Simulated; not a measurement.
# Ga2InAl2, PBE: a self-consistent calculation at fixed positions

Program: an electronic-structure code (development build), plane waves with its own PAW datasets. The cell is a known structure type with other elements put in, then strained and with its atoms displaced. It was generated, and needn't be a real material.

## Input

Lengths are in Å, energies in eV and positions fractional. Keys for the starting density, mixing and convergence are left out.

```yaml
crystal:
  lattice:
    - [-0.029059, 4.251682, -0.057143]
    - [4.285884, -0.029059, -0.00445]
    - [2.134142, 2.184878, -5.619164]
  atoms:
    - { symbol: Ga, position: [0.43831, 0.445102, 0.192398] }
    - { symbol: Ga, position: [0.612934, 0.58695, 0.736628] }
    - { symbol: In, position: [0.961167, 0.032809, 0.033274] }
    - { symbol: Al, position: [0.7391, 0.233573, 0.513874] }
    - { symbol: Al, position: [0.327519, 0.718382, 0.564327] }
kpoints:
  mp_grid: { grid: [5, 5, 3], shift: [0.5, 0.5, 0.0] }
magnetization:
  spin_polarized: false
scf:
  occupations: { method: fermi_dirac }
  lower_state_search: "off"
hamiltonian:
  pseudopotentials: { kind: paw }
  xc: pbe
basis:
  ecutwfc: 420
```

## Result

- Free energy: -14235.5138 eV per cell, -2847.1028 eV per atom (its zero depends on the PAW datasets)
- Energy extrapolated to zero smearing: -14235.4790 eV per cell
- Valence electrons: 45
- k-points at the start of the run: 38
- Spin: not polarised

Electrons near each atom are the smooth valence density's integral over a sphere (radii in Å: Ga 1.40, In 1.40, Al 1.40). The spheres may overlap, only waves up to 11 Å⁻¹ are summed, and the values aren't ionic charges.

| Atom | Electrons |
|---|---|
| Ga 1 | 11.95 |
| Ga 2 | 12.60 |
| In 3 | 11.35 |
| Al 4 | 2.13 |
| Al 5 | 2.59 |

Long-wave Fourier components of the smooth valence density, as its integral over the cell times exp(-iG·r), in electrons:

| h k l | d, Å | Re | Im |
|---|---|---|---|
| 0 0 1 | 5.587 | 10.1 | -0.63 |
| 1 0 1 | 4.008 | -2.93 | -1.02 |
| 0 1 1 | 4.005 | -3.15 | -5.16 |
| 0 1 0 | 3.998 | -9.70 | 0.01 |
| 1 0 0 | 3.938 | -9.12 | 5.18 |
| 1 -1 0 | 3.039 | 24.1 | 2.59 |
| 1 1 1 | 2.997 | 23.1 | -1.58 |
| 1 0 2 | 2.839 | 18.2 | 2.49 |
| 0 1 2 | 2.814 | 18.4 | 0.25 |
| 0 1 -1 | 2.808 | 12.3 | -1.55 |
| 0 0 2 | 2.793 | -8.13 | -10.4 |
| 1 0 -1 | 2.765 | 12.8 | 0.53 |
| 1 -1 1 | 2.689 | 10.8 | 2.06 |
| 1 1 2 | 2.664 | 1.54 | -3.62 |

This state isn't known to be the ground state.
